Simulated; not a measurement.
# B6Ni3Er2, PBE: a self-consistent calculation at fixed positions

Program: an electronic-structure code (development build), plane waves with its own PAW datasets. The cell is a slab in vacuum. It was generated, and needn't be a real material.

## Input

Lengths are in Å, energies in eV and positions fractional. Keys for the starting density, mixing and convergence are left out.

```yaml
crystal:
  lattice:
    - [5.810979, 0.0, 0.0]
    - [0.27645, 3.31492, 0.0]
    - [0.0, 0.0, 16.292953]
  atoms:
    - { symbol: B, position: [0.319739, 0.522051, 0.067287] }
    - { symbol: B, position: [0.623674, 0.555049, 0.188689] }
    - { symbol: Ni, position: [0.906876, 0.569168, 0.310621] }
    - { symbol: B, position: [0.035634, 0.521358, 0.089066] }
    - { symbol: B, position: [0.871782, 0.540161, 0.163768] }
    - { symbol: B, position: [0.313069, 0.571511, 0.338198] }
    - { symbol: B, position: [0.55203, 0.550949, 0.285095] }
    - { symbol: Ni, position: [0.215493, 0.003195, 0.022694] }
    - { symbol: Ni, position: [0.72262, 0.082396, 0.229875] }
    - { symbol: Er, position: [0.710584, 0.01887, 0.046233] }
    - { symbol: Er, position: [0.234089, 0.05244, 0.209011] }
kpoints:
  mp_grid: { grid: [3, 5, 1], shift: [0.0, 0.0, 0.0] }
magnetization:
  spin_polarized: false
scf:
  occupations: { method: fermi_dirac }
  lower_state_search: "off"
hamiltonian:
  pseudopotentials: { kind: paw }
  xc: pbe
basis:
  ecutwfc: 420
```

## Result

- Free energy: -42623.4932 eV per cell, -3874.8630 eV per atom (its zero depends on the PAW datasets)
- Energy extrapolated to zero smearing: -42622.9264 eV per cell
- Valence electrons: 116
- k-points at the start of the run: 8
- Spin: not polarised

Electrons near each atom are the smooth valence density's integral over a sphere (radii in Å: B 1.15, Ni 1.38, Er 1.40). The spheres may overlap, only waves up to 11 Å⁻¹ are summed, and the values aren't ionic charges.

| Atom | Electrons |
|---|---|
| B 1 | 3.14 |
| B 2 | 3.83 |
| Ni 3 | 17.54 |
| B 4 | 3.33 |
| B 5 | 3.61 |
| B 6 | 2.53 |
| B 7 | 3.35 |
| Ni 8 | 17.98 |
| Ni 9 | 18.70 |
| Er 10 | 20.09 |
| Er 11 | 20.10 |

Long-wave Fourier components of the smooth valence density, as its integral over the cell times exp(-iG·r), in electrons:

| h k l | d, Å | Re | Im |
|---|---|---|---|
| 0 0 1 | 16.293 | 45.0 | -77.1 |
| 0 0 2 | 8.146 | -17.2 | -23.9 |
| 1 0 0 | 5.791 | 9.80 | 7.89 |
| 1 0 1 | 5.457 | 6.35 | -13.0 |
| 1 0 -1 | 5.457 | -13.6 | 4.14 |
| 0 0 3 | 5.431 | 22.3 | 11.9 |
| 1 0 2 | 4.720 | -9.50 | -2.10 |
| 1 0 -2 | 4.720 | -2.37 | -16.6 |
| 0 0 4 | 4.073 | 40.1 | -20.4 |
| 1 0 3 | 3.961 | 7.15 | 8.99 |
| 1 0 -3 | 3.961 | 11.1 | 3.60 |
| 1 0 4 | 3.332 | 14.0 | -9.16 |
| 1 0 -4 | 3.332 | -18.0 | 8.86 |
| 0 1 0 | 3.315 | 34.3 | -5.59 |

This state isn't known to be the ground state.
